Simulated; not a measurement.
# B2Os3Lu, a composed functional: a self-consistent calculation at fixed positions

Program: an electronic-structure code (development build), plane waves with its own PAW datasets. The cell is strained, with displaced atoms. It was generated, and needn't be a real material.

## Input

Lengths are in Å, energies in eV and positions fractional. Keys for the starting density, mixing and convergence are left out.

```yaml
crystal:
  lattice:
    - [5.36584, 0.023696, 0.080492]
    - [-2.662399, 4.729061, -0.026555]
    - [0.045211, 0.00888, 3.043827]
  atoms:
    - { symbol: B, position: [0.345364, 0.680413, 0.012489] }
    - { symbol: B, position: [0.670332, 0.332464, 0.004891] }
    - { symbol: Os, position: [0.498428, 0.006049, 0.510606] }
    - { symbol: Os, position: [0.497958, 0.489626, 0.507717] }
    - { symbol: Os, position: [0.00862, 0.489244, 0.496461] }
    - { symbol: Lu, position: [0.008782, 0.002545, 0.008293] }
kpoints:
  mp_grid: { grid: [4, 4, 6], shift: [0.0, 0.5, 0.0] }
magnetization:
  spin_polarized: false
scf:
  occupations: { method: fermi_dirac, width: 0.0844 }
  lower_state_search: "off"
hamiltonian:
  pseudopotentials: { kind: paw }
  xc: { exchange: rpbe, correlation: pbe }
basis:
  ecutwfc: 420
```

## Result

- Free energy: -49253.5462 eV per cell, -8208.9244 eV per atom (its zero depends on the PAW datasets)
- Energy extrapolated to zero smearing: -49253.5101 eV per cell
- Valence electrons: 79
- k-points at the start of the run: 48
- Spin: not polarised

Electrons near each atom are the smooth valence density's integral over a sphere (radii in Å: B 1.15, Os 1.40, Lu 1.40). The spheres may overlap, only waves up to 11 Å⁻¹ are summed, and the values aren't ionic charges.

| Atom | Electrons |
|---|---|
| B 1 | 3.38 |
| B 2 | 3.43 |
| Os 3 | 15.34 |
| Os 4 | 15.32 |
| Os 5 | 15.28 |
| Lu 6 | 23.00 |

Long-wave Fourier components of the smooth valence density, as its integral over the cell times exp(-iG·r), in electrons:

| h k l | d, Å | Re | Im |
|---|---|---|---|
| 0 1 0 | 4.741 | 6.49 | -2.41 |
| 1 0 0 | 4.686 | 6.14 | -2.01 |
| 1 -1 0 | 4.652 | 6.28 | -0.54 |
| 0 0 1 | 3.043 | -7.46 | -0.21 |
| 1 1 0 | 2.733 | 10.1 | -0.61 |
| 1 -2 0 | 2.713 | 10.1 | -1.55 |
| 2 -1 0 | 2.682 | 10.2 | 0.56 |
| 1 0 1 | 2.586 | 22.0 | -2.01 |
| 1 -1 1 | 2.574 | 22.0 | -1.48 |
| 0 1 1 | 2.567 | 22.1 | 0.66 |
| 0 1 -1 | 2.554 | 21.9 | 1.52 |
| 1 -1 -1 | 2.520 | 21.4 | -0.05 |
| 1 0 -1 | 2.519 | 21.6 | 1.55 |
| 0 2 0 | 2.370 | 33.7 | 0.87 |

This state isn't known to be the ground state.
